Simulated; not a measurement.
# LuKOs2, r2SCAN: a self-consistent calculation at fixed positions

Program: an electronic-structure code (development build), plane waves with its own PAW datasets. The cell is a known structure type with other elements put in, at an estimated volume. It was generated, and needn't be a real material.

## Input

Lengths are in Å, energies in eV and positions fractional. Keys for the starting density, mixing and convergence are left out.

```yaml
crystal:
  lattice:
    - [3.790939, 0.0, 0.0]
    - [-1.895469, 3.283055, 0.0]
    - [-1.895469, 1.094352, 6.99853]
  atoms:
    - { symbol: Lu, position: [0.5, 0.5, 0.5] }
    - { symbol: K, position: [0.0, 0.0, 0.0] }
    - { symbol: Os, position: [0.23369, 0.76631, 0.70107] }
    - { symbol: Os, position: [0.76631, 0.23369, 0.29893] }
kpoints:
  mp_grid: { grid: [6, 6, 3], shift: [0.5, 0.5, 0.0] }
magnetization:
  spin_polarized: false
scf:
  occupations: { method: fermi_dirac }
  lower_state_search: "off"
hamiltonian:
  pseudopotentials: { kind: paw }
  xc: r2scan
basis:
  ecutwfc: 500
```

## Result

- Free energy: -39073.2553 eV per cell, -9768.3138 eV per atom (its zero depends on the PAW datasets)
- Energy extrapolated to zero smearing: -39073.1085 eV per cell
- Valence electrons: 66
- k-points at the start of the run: 33
- Spin: not polarised

Electrons near each atom are the smooth valence density's integral over a sphere (radii in Å: Lu 1.40, K 1.40, Os 1.40). The spheres may overlap, only waves up to 11 Å⁻¹ are summed, and the values aren't ionic charges.

| Atom | Electrons |
|---|---|
| Lu 1 | 23.62 |
| K 2 | 8.03 |
| Os 3 | 14.81 |
| Os 4 | 14.81 |

Long-wave Fourier components of the smooth valence density, as its integral over the cell times exp(-iG·r), in electrons:

| h k l | d, Å | Re | Im |
|---|---|---|---|
| 0 0 1 | 6.998 | -23.9 | 0.00 |
| 0 0 2 | 3.499 | 7.32 | 0.00 |
| 0 1 0 | 3.244 | -10.6 | 0.00 |
| 1 -1 -1 | 3.244 | -10.6 | 0.00 |
| 1 0 0 | 3.244 | -10.6 | 0.00 |
| 0 1 1 | 3.133 | 4.30 | 0.00 |
| 1 0 -1 | 3.133 | 4.30 | 0.00 |
| 1 -1 0 | 3.133 | 4.30 | 0.00 |
| 0 1 -1 | 2.783 | 36.5 | 0.00 |
| 1 0 1 | 2.783 | 36.5 | 0.00 |
| 1 -1 -2 | 2.783 | 36.5 | 0.00 |
| 0 1 2 | 2.586 | -3.66 | 0.00 |
| 1 0 -2 | 2.586 | -3.66 | 0.00 |
| 1 -1 1 | 2.586 | -3.66 | 0.00 |

This state isn't known to be the ground state.
